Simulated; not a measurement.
# Ba2Ti2O6, PBE +U: a self-consistent calculation at fixed positions

Program: an electronic-structure code (development build), plane waves with its own PAW datasets. The cell matches entry 2100862 of the Crystallography Open Database, at 0.997 times its volume per atom.

## Input

Lengths are in Å, energies in eV and positions fractional. Keys for the starting density, mixing and convergence are left out.

```yaml
crystal:
  lattice:
    - [4.00176806, 4.00176806, 0.0]
    - [4.00176806, -4.00176806, 0.0]
    - [0.0, 0.0, 4.00176806]
  atoms:
    - { symbol: Ba, position: [0.0, 0.5, 0.5] }
    - { symbol: Ba, position: [0.5, 0.0, 0.5] }
    - { symbol: Ti, position: [0.0, 0.0, 0.0] }
    - { symbol: Ti, position: [0.5, 0.5, 0.0] }
    - { symbol: O, position: [0.25, 0.25, 0.0] }
    - { symbol: O, position: [0.75, 0.75, 0.0] }
    - { symbol: O, position: [0.25, 0.75, 0.0] }
    - { symbol: O, position: [0.75, 0.25, 0.0] }
    - { symbol: O, position: [0.0, 0.0, 0.5] }
    - { symbol: O, position: [0.5, 0.5, 0.5] }
kpoints:
  mp_grid: { grid: [3, 3, 5], shift: [0.0, 0.0, 0.0] }
magnetization:
  spin_polarized: false
scf:
  occupations: { method: fermi_dirac }
hamiltonian:
  pseudopotentials: { kind: paw }
  xc: pbe
  hubbard:
    projectors: all-electron-ortho-atomic
    sites: [{ species: Ti, l: d, u: 2.65, j: 0.65 }]
basis:
  ecutwfc: 420
```

## Result

- Free energy: -20315.5964 eV per cell, -2031.5596 eV per atom (its zero depends on the PAW datasets)
- Energy extrapolated to zero smearing: -20315.5963 eV per cell
- Valence electrons: 80
- k-points at the start of the run: 9
- Spin: not polarised

Electrons near each atom are the smooth valence density's integral over a sphere (radii in Å: Ba 1.40, Ti 1.40, O 0.95). The spheres may overlap, only waves up to 11 Å⁻¹ are summed, and the values aren't ionic charges.

| Atom | Electrons |
|---|---|
| Ba 1 | 7.46 |
| Ba 2 | 7.46 |
| Ti 3 | 11.63 |
| Ti 4 | 11.63 |
| O 5 | 5.71 |
| O 6 | 5.71 |
| O 7 | 5.71 |
| O 8 | 5.71 |
| O 9 | 5.71 |
| O 10 | 5.71 |

Eigenvalues of the Hubbard occupation matrices (for one spin):

- Ti 3 3d: 0.19 0.19 0.19 0.29 0.29
- Ti 4 3d: 0.19 0.19 0.19 0.29 0.29

Long-wave Fourier components of the smooth valence density, as its integral over the cell times exp(-iG·r), in electrons:

| h k l | d, Å | Re | Im |
|---|---|---|---|
| 0 0 1 | 4.002 | 17.0 | 0.00 |
| 1 1 0 | 4.002 | 17.0 | 0.00 |
| 1 -1 0 | 4.002 | 17.0 | 0.00 |
| 0 2 0 | 2.830 | 11.0 | 0.00 |
| 1 1 1 | 2.830 | 11.0 | 0.00 |
| 1 1 -1 | 2.830 | 11.0 | 0.00 |
| 1 -1 1 | 2.830 | 11.0 | 0.00 |
| 1 -1 -1 | 2.830 | 11.0 | 0.00 |
| 2 0 0 | 2.830 | 11.0 | 0.00 |
| 0 2 1 | 2.310 | -14.2 | 0.00 |
| 0 2 -1 | 2.310 | -14.2 | 0.00 |
| 2 0 1 | 2.310 | -14.2 | 0.00 |
| 2 0 -1 | 2.310 | -14.2 | 0.00 |
| 0 0 2 | 2.001 | 29.6 | 0.00 |

This state isn't known to be the ground state.
